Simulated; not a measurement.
# P2Li2S8Zn2, a composed functional: a self-consistent calculation at fixed positions

Program: an electronic-structure code (development build), plane waves with its own PAW datasets. The cell is a slab in vacuum. It was generated, and needn't be a real material.

## Input

Lengths are in Å, energies in eV and positions fractional. Keys for the starting density, mixing and convergence are left out.

```yaml
crystal:
  lattice:
    - [10.231518, 0.0, 0.0]
    - [-1.644939, -5.553934, 0.0]
    - [0.0, 0.0, 21.84088538]
  atoms:
    - { symbol: P, position: [0.410211, 0.176674, 0.41410609] }
    - { symbol: P, position: [0.879127, 0.901656, 0.53880583] }
    - { symbol: Li, position: [0.775621, 0.301555, 0.43340375] }
    - { symbol: Li, position: [0.263931, 0.104705, 0.56353436] }
    - { symbol: S, position: [0.337504, 0.891046, 0.4768959] }
    - { symbol: S, position: [0.813381, 0.607321, 0.61082164] }
    - { symbol: S, position: [0.235906, 0.260788, 0.39776583] }
    - { symbol: S, position: [0.728565, 0.006889, 0.51812723] }
    - { symbol: S, position: [0.586097, 0.437726, 0.42305284] }
    - { symbol: S, position: [0.046044, 0.202546, 0.55292315] }
    - { symbol: S, position: [0.946879, 0.704346, 0.46816851] }
    - { symbol: S, position: [0.434691, 0.480157, 0.59036851] }
    - { symbol: Zn, position: [0.045894, 0.956672, 0.38917836] }
    - { symbol: Zn, position: [0.511383, 0.713285, 0.4997229] }
kpoints:
  mp_grid: { grid: [2, 3, 1], shift: [0.5, 0.0, 0.0] }
magnetization:
  spin_polarized: false
scf:
  occupations: { method: fermi_dirac, width: 0.1196 }
  lower_state_search: "off"
hamiltonian:
  pseudopotentials: { kind: paw }
  xc: { exchange: r2scan, correlation: pbe }
efield:
  axis: 3
  dipole_correction: true
basis:
  ecutwfc: 500
```

## Result

- Free energy: -15827.7458 eV per cell, -1130.5533 eV per atom (its zero depends on the PAW datasets)
- Energy extrapolated to zero smearing: -15827.5532 eV per cell
- Valence electrons: 88
- k-points at the start of the run: 3
- Spin: not polarised

Electrons near each atom are the smooth valence density's integral over a sphere (radii in Å: P 1.39, Li 1.40, S 1.32, Zn 1.40). The spheres may overlap, only waves up to 11 Å⁻¹ are summed, and the values aren't ionic charges.

| Atom | Electrons |
|---|---|
| P 1 | 5.19 |
| P 2 | 5.43 |
| Li 3 | 2.64 |
| Li 4 | 2.61 |
| S 5 | 5.41 |
| S 6 | 5.03 |
| S 7 | 5.52 |
| S 8 | 5.72 |
| S 9 | 5.50 |
| S 10 | 5.35 |
| S 11 | 5.39 |
| S 12 | 5.08 |
| Zn 13 | 11.12 |
| Zn 14 | 11.18 |

Long-wave Fourier components of the smooth valence density, as its integral over the cell times exp(-iG·r), in electrons:

| h k l | d, Å | Re | Im |
|---|---|---|---|
| 0 0 1 | 21.841 | -78.0 | -7.56 |
| 0 0 2 | 10.920 | 52.4 | 11.6 |
| 1 0 0 | 9.810 | -1.31 | -0.64 |
| 1 0 1 | 8.949 | -3.58 | -3.18 |
| 1 0 -1 | 8.949 | 9.39 | 2.48 |
| 1 0 2 | 7.298 | 2.51 | 6.41 |
| 1 0 -2 | 7.298 | -16.1 | -0.76 |
| 0 0 3 | 7.280 | -22.7 | -10.3 |
| 1 0 3 | 5.846 | 3.62 | -6.93 |
| 1 0 -3 | 5.846 | 17.9 | -4.12 |
| 1 -1 0 | 5.557 | 25.9 | -4.90 |
| 0 1 0 | 5.554 | 8.40 | 6.78 |
| 0 0 4 | 5.460 | 0.04 | 4.74 |
| 1 -1 1 | 5.385 | -28.2 | -1.16 |

This state isn't known to be the ground state.
